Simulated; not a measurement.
# Cu4S2O10, PBE: a self-consistent calculation at fixed positions

Program: an electronic-structure code (development build), plane waves with its own PAW datasets. The cell matches entry 9009694 of the Crystallography Open Database, at 0.994 times its volume per atom.

## Input

Lengths are in Å, energies in eV and positions fractional. Keys for the starting density, mixing and convergence are left out.

```yaml
crystal:
  lattice:
    - [4.675577, 3.153145, 0.0]
    - [4.675577, -3.153145, 0.0]
    - [-0.597376, -3.153145, -6.441119]
  atoms:
    - { symbol: Cu, position: [0.5, 0.0, 0.0] }
    - { symbol: Cu, position: [0.0, 0.5, 0.0] }
    - { symbol: Cu, position: [0.8539, 0.0721, 0.7818] }
    - { symbol: Cu, position: [0.1461, 0.9279, 0.2182] }
    - { symbol: S, position: [0.2867, 0.6024, 0.6843] }
    - { symbol: S, position: [0.7133, 0.3976, 0.3157] }
    - { symbol: O, position: [0.4806, 0.7038, 0.7768] }
    - { symbol: O, position: [0.5194, 0.2962, 0.2232] }
    - { symbol: O, position: [0.8354, 0.2947, 0.5407] }
    - { symbol: O, position: [0.1646, 0.7053, 0.4593] }
    - { symbol: O, position: [0.1297, 0.1514, 0.9783] }
    - { symbol: O, position: [0.8703, 0.8486, 0.0217] }
    - { symbol: O, position: [0.4324, 0.301, 0.7502] }
    - { symbol: O, position: [0.9488, 0.3178, 0.2498] }
    - { symbol: O, position: [0.5676, 0.699, 0.2498] }
    - { symbol: O, position: [0.0512, 0.6822, 0.7502] }
kpoints:
  mp_grid: { grid: [4, 4, 3], shift: [0.5, 0.5, 0.0] }
magnetization:
  spin_polarized: false
scf:
  occupations: { method: fermi_dirac }
  lower_state_search: "off"
hamiltonian:
  pseudopotentials: { kind: paw }
  xc: pbe
basis:
  ecutwfc: 420
```

## Result

- Free energy: -33968.4163 eV per cell, -2123.0260 eV per atom (its zero depends on the PAW datasets)
- Energy extrapolated to zero smearing: -33968.2805 eV per cell
- Valence electrons: 148
- k-points at the start of the run: 24
- Spin: not polarised

Electrons near each atom are the smooth valence density's integral over a sphere (radii in Å: Cu 1.40, S 1.32, O 0.95). The spheres may overlap, only waves up to 11 Å⁻¹ are summed, and the values aren't ionic charges.

| Atom | Electrons |
|---|---|
| Cu 1 | 18.96 |
| Cu 2 | 18.96 |
| Cu 3 | 18.97 |
| Cu 4 | 18.97 |
| S 5 | 10.35 |
| S 6 | 10.35 |
| O 7 | 5.95 |
| O 8 | 5.95 |
| O 9 | 6.01 |
| O 10 | 6.01 |
| O 11 | 5.70 |
| O 12 | 5.70 |
| O 13 | 5.95 |
| O 14 | 5.95 |
| O 15 | 5.95 |
| O 16 | 5.95 |

Long-wave Fourier components of the smooth valence density, as its integral over the cell times exp(-iG·r), in electrons:

| h k l | d, Å | Re | Im |
|---|---|---|---|
| 0 0 1 | 6.441 | 40.6 | 0.00 |
| 0 1 0 | 4.929 | 16.2 | 0.00 |
| 1 0 -1 | 4.929 | 16.2 | 0.00 |
| 0 1 1 | 4.754 | 21.1 | 0.00 |
| 1 0 0 | 4.754 | 21.1 | 0.00 |
| 1 1 0 | 4.656 | 9.61 | 0.00 |
| 1 1 -1 | 3.950 | -10.6 | 0.00 |
| 1 1 1 | 3.618 | -59.4 | 0.00 |
| 0 1 -1 | 3.404 | 10.1 | 0.00 |
| 1 0 -2 | 3.404 | 10.1 | 0.00 |
| 0 1 2 | 3.235 | -7.66 | 0.00 |
| 1 0 1 | 3.235 | -7.66 | 0.00 |
| 0 0 2 | 3.221 | -11.4 | 0.00 |
| 1 -1 -1 | 3.153 | 18.9 | 0.00 |

This state isn't known to be the ground state.
